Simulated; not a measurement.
# Ga2S2O6, PBE: a self-consistent calculation at fixed positions

Program: an electronic-structure code (development build), plane waves with its own PAW datasets. The cell is a known structure type with other elements put in, at an estimated volume. It was generated, and needn't be a real material.

## Input

Lengths are in Å, energies in eV and positions fractional. Keys for the starting density, mixing and convergence are left out.

```yaml
crystal:
  lattice:
    - [4.269143, 0.0, 0.0]
    - [0.0, 5.053793, 0.0]
    - [-1.697451, 0.0, 5.827479]
  atoms:
    - { symbol: Ga, position: [0.6458, 0.25, 0.2806] }
    - { symbol: Ga, position: [0.3542, 0.75, 0.7194] }
    - { symbol: S, position: [0.0857, 0.75, 0.1756] }
    - { symbol: S, position: [0.9143, 0.25, 0.8244] }
    - { symbol: O, position: [0.7408, 0.75, 0.1409] }
    - { symbol: O, position: [0.2592, 0.25, 0.8591] }
    - { symbol: O, position: [0.1996, 0.527, 0.3269] }
    - { symbol: O, position: [0.8004, 0.027, 0.6731] }
    - { symbol: O, position: [0.8004, 0.473, 0.6731] }
    - { symbol: O, position: [0.1996, 0.973, 0.3269] }
kpoints:
  mp_grid: { grid: [5, 4, 3], shift: [0.5, 0.0, 0.5] }
magnetization:
  spin_polarized: false
scf:
  occupations: { method: fermi_dirac }
  lower_state_search: "off"
hamiltonian:
  pseudopotentials: { kind: paw }
  xc: pbe
basis:
  ecutwfc: 420
```

## Result

- Free energy: -12767.1155 eV per cell, -1276.7116 eV per atom (its zero depends on the PAW datasets)
- Energy extrapolated to zero smearing: -12767.0596 eV per cell
- Valence electrons: 74
- k-points at the start of the run: 24
- Spin: not polarised

Electrons near each atom are the smooth valence density's integral over a sphere (radii in Å: Ga 1.40, S 1.32, O 0.95). The spheres may overlap, only waves up to 11 Å⁻¹ are summed, and the values aren't ionic charges.

| Atom | Electrons |
|---|---|
| Ga 1 | 11.42 |
| Ga 2 | 11.42 |
| S 3 | 9.48 |
| S 4 | 9.48 |
| O 5 | 5.99 |
| O 6 | 5.99 |
| O 7 | 5.96 |
| O 8 | 5.96 |
| O 9 | 5.96 |
| O 10 | 5.96 |

Long-wave Fourier components of the smooth valence density, as its integral over the cell times exp(-iG·r), in electrons:

| h k l | d, Å | Re | Im |
|---|---|---|---|
| 0 0 1 | 5.827 | -3.44 | 0.00 |
| 1 0 0 | 4.099 | -0.63 | 0.00 |
| 1 0 -1 | 3.906 | -1.76 | 0.00 |
| 0 1 1 | 3.818 | -3.10 | 0.00 |
| 0 1 -1 | 3.818 | 3.10 | 0.00 |
| 1 1 0 | 3.183 | 11.2 | 0.00 |
| 1 -1 0 | 3.183 | -11.2 | 0.00 |
| 1 1 -1 | 3.090 | -23.6 | 0.00 |
| 1 -1 -1 | 3.090 | 23.6 | 0.00 |
| 1 0 1 | 2.983 | 4.79 | 0.00 |
| 0 0 2 | 2.914 | -30.5 | 0.00 |
| 1 0 -2 | 2.768 | -9.78 | 0.00 |
| 1 1 1 | 2.569 | 5.03 | 0.00 |
| 1 -1 1 | 2.569 | -5.03 | 0.00 |

This state isn't known to be the ground state.
